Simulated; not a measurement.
# RbTe6Au, PBE: a self-consistent calculation at fixed positions

Program: an electronic-structure code (development build), plane waves with its own PAW datasets. The cell is a crystal's, with a point defect. It was generated, and needn't be a real material.

## Input

Lengths are in Å, energies in eV and positions fractional. Keys for the starting density, mixing and convergence are left out.

```yaml
crystal:
  lattice:
    - [4.889235, 2.854577, 3.193356]
    - [-4.858423, 2.803836, 3.191025]
    - [-0.028537, -5.500719, 3.052244]
  atoms:
    - { symbol: Rb, position: [0.510354, 0.501538, 0.527809] }
    - { symbol: Te, position: [0.998479, 0.011255, 0.965451] }
    - { symbol: Au, position: [0.255826, 0.258355, 0.946746] }
    - { symbol: Te, position: [0.929257, 0.284699, 0.30288] }
    - { symbol: Te, position: [0.268632, 0.94365, 0.276395] }
    - { symbol: Te, position: [0.052641, 0.728481, 0.698915] }
    - { symbol: Te, position: [0.736786, 0.712346, 0.034667] }
    - { symbol: Te, position: [0.700467, 0.032174, 0.723283] }
kpoints:
  mp_grid: { grid: [3, 3, 3], shift: [0.0, 0.0, 0.5] }
magnetization:
  spin_polarized: false
scf:
  occupations: { method: fermi_dirac, width: 0.1344 }
  lower_state_search: "off"
hamiltonian:
  pseudopotentials: { kind: paw }
  xc: pbe
basis:
  ecutwfc: 420
```

## Result

- Free energy: -58287.1839 eV per cell, -7285.8980 eV per atom (its zero depends on the PAW datasets)
- Energy extrapolated to zero smearing: -58287.0085 eV per cell
- Valence electrons: 124
- k-points at the start of the run: 14
- Spin: not polarised

Electrons near each atom are the smooth valence density's integral over a sphere (radii in Å: Rb 1.40, Te 1.40, Au 1.40). The spheres may overlap, only waves up to 11 Å⁻¹ are summed, and the values aren't ionic charges.

| Atom | Electrons |
|---|---|
| Rb 1 | 7.49 |
| Te 2 | 15.33 |
| Au 3 | 18.10 |
| Te 4 | 14.07 |
| Te 5 | 14.14 |
| Te 6 | 14.25 |
| Te 7 | 14.16 |
| Te 8 | 14.35 |

Long-wave Fourier components of the smooth valence density, as its integral over the cell times exp(-iG·r), in electrons:

| h k l | d, Å | Re | Im |
|---|---|---|---|
| 1 0 0 | 6.349 | 24.6 | -1.55 |
| 0 1 0 | 6.315 | 24.1 | -2.05 |
| 0 0 1 | 6.141 | 22.1 | 6.70 |
| 1 -1 0 | 4.874 | 21.5 | -2.62 |
| 1 0 -1 | 4.845 | 17.8 | -2.89 |
| 0 1 -1 | 4.802 | 21.0 | -7.20 |
| 1 1 0 | 4.164 | -2.05 | -3.23 |
| 0 1 1 | 4.089 | 2.91 | -0.46 |
| 1 0 1 | 4.080 | 2.39 | -3.13 |
| 1 1 -1 | 3.857 | 23.8 | 0.48 |
| 1 -1 -1 | 3.832 | 37.2 | -6.94 |
| 1 -1 1 | 3.804 | 32.7 | 6.90 |
| 2 0 0 | 3.174 | -11.5 | -3.13 |
| 0 2 0 | 3.157 | -8.85 | -0.72 |

This state isn't known to be the ground state.
